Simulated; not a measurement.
# Tl4Pb2Hf2S8, r2SCAN: a self-consistent calculation at fixed positions

Program: an electronic-structure code (development build), plane waves with its own PAW datasets. The cell is a slab in vacuum. It was generated, and needn't be a real material.

## Input

Lengths are in Å, energies in eV and positions fractional. Keys for the starting density, mixing and convergence are left out.

```yaml
crystal:
  lattice:
    - [15.306427, 0.0, 0.0]
    - [-1.235954, -6.542138, 0.0]
    - [0.0, 0.0, 16.760088]
  atoms:
    - { symbol: Tl, position: [0.971011, 0.951715, 0.244191] }
    - { symbol: Tl, position: [0.738517, 0.82708, 0.127542] }
    - { symbol: Tl, position: [0.859944, 0.371383, 0.18113] }
    - { symbol: Tl, position: [0.611629, 0.295376, 0.065329] }
    - { symbol: Pb, position: [0.238662, 0.834989, 0.120061] }
    - { symbol: Pb, position: [0.109149, 0.31207, 0.056551] }
    - { symbol: Hf, position: [0.476115, 0.905149, 0.251324] }
    - { symbol: Hf, position: [0.360829, 0.368035, 0.176676] }
    - { symbol: S, position: [0.913717, 0.028114, 0.052895] }
    - { symbol: S, position: [0.526973, 0.618115, 0.167294] }
    - { symbol: S, position: [0.419682, 0.06535, 0.114888] }
    - { symbol: S, position: [0.820384, 0.486778, 0.005643] }
    - { symbol: S, position: [0.038072, 0.583564, 0.131564] }
    - { symbol: S, position: [0.647542, 0.13018, 0.222251] }
    - { symbol: S, position: [0.301262, 0.474269, 0.043144] }
    - { symbol: S, position: [0.197182, 0.181785, 0.205785] }
kpoints:
  mp_grid: { grid: [2, 3, 1], shift: [0.5, 0.0, 0.0] }
magnetization:
  spin_polarized: false
scf:
  occupations: { method: fermi_dirac }
  lower_state_search: "off"
hamiltonian:
  pseudopotentials: { kind: paw }
  xc: r2scan
basis:
  ecutwfc: 500
```

## Result

- Free energy: -108388.9265 eV per cell, -6774.3079 eV per atom (its zero depends on the PAW datasets)
- Energy extrapolated to zero smearing: -108388.7432 eV per cell
- Valence electrons: 180
- k-points at the start of the run: 3
- Spin: not polarised

Electrons near each atom are the smooth valence density's integral over a sphere (radii in Å: Tl 1.40, Pb 1.40, Hf 1.40, S 1.32). The spheres may overlap, only waves up to 11 Å⁻¹ are summed, and the values aren't ionic charges.

| Atom | Electrons |
|---|---|
| Tl 1 | 11.09 |
| Tl 2 | 11.12 |
| Tl 3 | 11.14 |
| Tl 4 | 11.13 |
| Pb 5 | 11.79 |
| Pb 6 | 11.83 |
| Hf 7 | 23.55 |
| Hf 8 | 23.66 |
| S 9 | 4.96 |
| S 10 | 5.20 |
| S 11 | 5.26 |
| S 12 | 4.89 |
| S 13 | 5.17 |
| S 14 | 5.11 |
| S 15 | 5.21 |
| S 16 | 5.21 |

Long-wave Fourier components of the smooth valence density, as its integral over the cell times exp(-iG·r), in electrons:

| h k l | d, Å | Re | Im |
|---|---|---|---|
| 0 0 1 | 16.760 | 91.3 | -129 |
| 1 0 0 | 15.040 | -21.1 | -13.9 |
| 1 0 1 | 11.194 | -12.7 | 18.1 |
| 1 0 -1 | 11.194 | 13.4 | -31.0 |
| 0 0 2 | 8.380 | -38.1 | -97.0 |
| 2 0 0 | 7.520 | 9.43 | 23.0 |
| 1 0 2 | 7.321 | 12.8 | 14.8 |
| 1 0 -2 | 7.321 | 38.8 | -0.61 |
| 2 0 1 | 6.861 | 11.0 | -13.8 |
| 2 0 -1 | 6.861 | -37.9 | 18.5 |
| 0 1 0 | 6.542 | 6.54 | -17.1 |
| 1 -1 0 | 6.453 | 0.71 | 10.1 |
| 0 1 1 | 6.094 | -19.7 | -33.8 |
| 0 1 -1 | 6.094 | -8.77 | -2.98 |

This state isn't known to be the ground state.
